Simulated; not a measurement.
# O8Ag6As2, r2SCAN: a self-consistent calculation at fixed positions

Program: an electronic-structure code (development build), plane waves with its own PAW datasets. The cell is a slab in vacuum. It was generated, and needn't be a real material.

## Input

Lengths are in Å, energies in eV and positions fractional. Keys for the starting density, mixing and convergence are left out.

```yaml
crystal:
  lattice:
    - [5.944391, 0.0, 0.0]
    - [-0.122301, 6.188344, 0.0]
    - [0.0, 0.0, 14.882483]
  atoms:
    - { symbol: O, position: [0.390413, 0.357233, 0.381186] }
    - { symbol: O, position: [0.173846, 0.153115, 0.161937] }
    - { symbol: O, position: [0.675102, 0.330949, 0.091065] }
    - { symbol: O, position: [0.877024, 0.149597, 0.302097] }
    - { symbol: O, position: [0.677663, 0.654434, 0.394503] }
    - { symbol: O, position: [0.891986, 0.851577, 0.177042] }
    - { symbol: O, position: [0.350994, 0.644734, 0.095436] }
    - { symbol: O, position: [0.166012, 0.873807, 0.306675] }
    - { symbol: Ag, position: [0.246987, 0.988924, 0.025724] }
    - { symbol: Ag, position: [0.000507, 0.489313, 0.128576] }
    - { symbol: Ag, position: [0.759615, 0.99974, 0.022322] }
    - { symbol: Ag, position: [0.022315, 0.513773, 0.338368] }
    - { symbol: Ag, position: [0.506, 0.257323, 0.236817] }
    - { symbol: Ag, position: [0.486409, 0.766515, 0.231912] }
    - { symbol: As, position: [0.022723, 0.015808, 0.234503] }
    - { symbol: As, position: [0.505605, 0.501655, 0.032646] }
kpoints:
  mp_grid: { grid: [3, 3, 1], shift: [0.5, 0.5, 0.0] }
magnetization:
  spin_polarized: false
scf:
  occupations: { method: gaussian, width: 0.0959 }
  lower_state_search: "off"
hamiltonian:
  pseudopotentials: { kind: paw }
  xc: r2scan
basis:
  ecutwfc: 500
```

## Result

- Free energy: -59878.8439 eV per cell, -3742.4277 eV per atom (its zero depends on the PAW datasets)
- Energy extrapolated to zero smearing: -59878.8121 eV per cell
- Valence electrons: 192
- k-points at the start of the run: 5
- Spin: not polarised

Electrons near each atom are the smooth valence density's integral over a sphere (radii in Å: O 0.95, Ag 1.40, As 1.40). The spheres may overlap, only waves up to 11 Å⁻¹ are summed, and the values aren't ionic charges.

| Atom | Electrons |
|---|---|
| O 1 | 5.22 |
| O 2 | 5.85 |
| O 3 | 5.73 |
| O 4 | 5.86 |
| O 5 | 5.19 |
| O 6 | 5.99 |
| O 7 | 5.86 |
| O 8 | 5.79 |
| Ag 9 | 17.84 |
| Ag 10 | 17.89 |
| Ag 11 | 17.82 |
| Ag 12 | 17.69 |
| Ag 13 | 17.85 |
| Ag 14 | 17.84 |
| As 15 | 18.51 |
| As 16 | 15.53 |

Long-wave Fourier components of the smooth valence density, as the integral over the cell of the density times exp(-iG·r), in electrons:

| h k l | d, Å | Re | Im |
|---|---|---|---|
| 0 0 1 | 14.883 | 61.5 | -125 |
| 0 0 2 | 7.441 | -18.9 | -29.0 |
| 0 1 0 | 6.188 | 2.10 | -0.55 |
| 1 0 0 | 5.943 | 2.10 | -5.00 |
| 0 1 1 | 5.714 | 18.1 | 4.02 |
| 0 1 -1 | 5.714 | 20.9 | -6.18 |
| 1 0 1 | 5.519 | -15.0 | -8.16 |
| 1 0 -1 | 5.519 | -3.22 | 7.93 |
| 0 0 3 | 4.961 | 32.1 | -4.39 |
| 0 1 2 | 4.758 | -0.01 | -4.83 |
| 0 1 -2 | 4.758 | 3.89 | 9.36 |
| 1 0 2 | 4.644 | -11.3 | 9.65 |
| 1 0 -2 | 4.644 | -9.60 | 2.15 |
| 1 -1 0 | 4.330 | 4.66 | -2.23 |

This state isn't known to be the ground state.
